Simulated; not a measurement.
# Sb2Ho, r2SCAN: a self-consistent calculation at fixed positions

Program: an electronic-structure code (development build), plane waves with its own PAW datasets. The cell is strained, with displaced atoms. It was generated, and needn't be a real material.

## Input

Lengths are in Å, energies in eV and positions fractional. Keys for the starting density, mixing and convergence are left out.

```yaml
crystal:
  lattice:
    - [1.661792, 2.876024, -0.007757]
    - [1.701044, -2.898687, 0.012142]
    - [-0.010284, 0.026945, -7.933264]
  atoms:
    - { symbol: Sb, position: [0.494203, 0.065378, 0.633901] }
    - { symbol: Sb, position: [0.047499, 0.536409, 0.353857] }
    - { symbol: Ho, position: [0.991518, 0.969184, 0.987419] }
kpoints:
  mp_grid: { grid: [6, 6, 3], shift: [0.0, 0.5, 0.0] }
magnetization:
  spin_polarized: false
scf:
  occupations: { method: fermi_dirac }
  lower_state_search: standard
hamiltonian:
  pseudopotentials: { kind: paw }
  xc: r2scan
basis:
  ecutwfc: 500
```

## Result

- Free energy: -24325.8755 eV per cell, -8108.6252 eV per atom (its zero depends on the PAW datasets)
- Energy extrapolated to zero smearing: -24325.6877 eV per cell
- Valence electrons: 51
- k-points at the start of the run: 54
- Spin: not polarised

Electrons near each atom are the smooth valence density's integral over a sphere (radii in Å: Sb 1.40, Ho 1.40). The spheres may overlap, only waves up to 11 Å⁻¹ are summed, and the values aren't ionic charges.

| Atom | Electrons |
|---|---|
| Sb 1 | 13.16 |
| Sb 2 | 13.14 |
| Ho 3 | 18.97 |

Long-wave Fourier components of the smooth valence density, as its integral over the cell times exp(-iG·r), in electrons:

| h k l | d, Å | Re | Im |
|---|---|---|---|
| 0 0 1 | 7.933 | 1.91 | 0.87 |
| 0 0 2 | 3.967 | 11.6 | 2.21 |
| 0 1 0 | 2.923 | 12.5 | 1.06 |
| 1 0 0 | 2.889 | 12.8 | -2.14 |
| 1 -1 0 | 2.887 | -3.29 | -4.96 |
| 0 1 -1 | 2.748 | 8.50 | -9.47 |
| 0 1 1 | 2.738 | 15.9 | 16.4 |
| 1 -1 1 | 2.719 | 25.4 | 2.20 |
| 1 0 1 | 2.716 | 11.5 | -8.93 |
| 1 0 -1 | 2.713 | 14.9 | 13.5 |
| 1 -1 -1 | 2.707 | 18.9 | -1.72 |
| 0 0 3 | 2.644 | 25.8 | 4.52 |
| 0 1 -2 | 2.360 | 16.6 | 13.3 |
| 0 1 2 | 2.347 | 7.22 | -9.22 |

This state isn't known to be the ground state.
